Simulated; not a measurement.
# Cu6S8P2, r2SCAN: a self-consistent calculation at fixed positions

Program: an electronic-structure code (development build), plane waves with its own PAW datasets. The cell is strained, with displaced atoms. It was generated, and needn't be a real material.

## Input

Lengths are in Å, energies in eV and positions fractional. Keys for the starting density, mixing and convergence are left out.

```yaml
crystal:
  lattice:
    - [7.398513, 0.019585, 0.050107]
    - [0.017043, 6.55373, -0.03042]
    - [0.041873, -0.029213, 6.141674]
  atoms:
    - { symbol: Cu, position: [0.498416, 0.349802, 0.591399] }
    - { symbol: Cu, position: [0.004857, 0.660892, 0.079706] }
    - { symbol: Cu, position: [0.241839, 0.8119, 0.589138] }
    - { symbol: Cu, position: [0.255023, 0.175686, 0.076696] }
    - { symbol: Cu, position: [0.771893, 0.816786, 0.574848] }
    - { symbol: Cu, position: [0.745276, 0.18523, 0.06816] }
    - { symbol: S, position: [0.222968, 0.180635, 0.720819] }
    - { symbol: S, position: [0.26111, 0.832524, 0.181713] }
    - { symbol: S, position: [0.753587, 0.175671, 0.701937] }
    - { symbol: S, position: [0.722556, 0.843779, 0.200707] }
    - { symbol: S, position: [5.4e-05, 0.326649, 0.253502] }
    - { symbol: S, position: [0.493119, 0.679359, 0.729606] }
    - { symbol: S, position: [0.002558, 0.638782, 0.71685] }
    - { symbol: S, position: [0.508045, 0.370518, 0.214262] }
    - { symbol: P, position: [0.007254, 0.317516, 0.573378] }
    - { symbol: P, position: [0.500662, 0.681242, 0.084548] }
kpoints:
  mp_grid: { grid: [3, 3, 3], shift: [0.5, 0.5, 0.5] }
magnetization:
  spin_polarized: false
scf:
  occupations: { method: methfessel_paxton, width: 0.0563 }
  lower_state_search: "off"
hamiltonian:
  pseudopotentials: { kind: paw }
  xc: r2scan
basis:
  ecutwfc: 500
```

## Result

- Free energy: -48557.0823 eV per cell, -3034.8176 eV per atom (its zero depends on the PAW datasets)
- Energy extrapolated to zero smearing: -48557.0823 eV per cell
- Valence electrons: 172
- k-points at the start of the run: 14
- Spin: not polarised

Electrons near each atom are the smooth valence density's integral over a sphere (radii in Å: Cu 1.40, S 1.32, P 1.39). The spheres may overlap, only waves up to 11 Å⁻¹ are summed, and the values aren't ionic charges.

| Atom | Electrons |
|---|---|
| Cu 1 | 18.62 |
| Cu 2 | 18.61 |
| Cu 3 | 18.60 |
| Cu 4 | 18.67 |
| Cu 5 | 18.57 |
| Cu 6 | 18.66 |
| S 7 | 5.59 |
| S 8 | 5.51 |
| S 9 | 5.44 |
| S 10 | 5.51 |
| S 11 | 5.65 |
| S 12 | 5.51 |
| S 13 | 5.51 |
| S 14 | 5.46 |
| P 15 | 5.27 |
| P 16 | 5.11 |

Long-wave Fourier components of the smooth valence density, as the integral over the cell of the density times exp(-iG·r), in electrons:

| h k l | d, Å | Re | Im |
|---|---|---|---|
| 1 0 0 | 7.398 | 2.02 | -1.06 |
| 0 1 0 | 6.553 | 4.38 | 0.96 |
| 0 0 1 | 6.141 | 2.02 | 3.20 |
| 1 1 0 | 4.919 | 3.16 | 23.5 |
| 1 -1 0 | 4.893 | 0.10 | -22.9 |
| 1 0 1 | 4.757 | 19.0 | -12.0 |
| 1 0 -1 | 4.694 | 16.7 | 9.36 |
| 0 1 -1 | 4.502 | 14.0 | -21.7 |
| 0 1 1 | 4.460 | -8.81 | -23.7 |
| 1 -1 1 | 3.857 | -14.6 | 5.45 |
| 1 1 1 | 3.843 | -14.8 | 8.03 |
| 1 1 -1 | 3.835 | -10.4 | -11.4 |
| 1 -1 -1 | 3.797 | -17.2 | -8.15 |
| 2 0 0 | 3.699 | -26.0 | -0.04 |

This state isn't known to be the ground state.
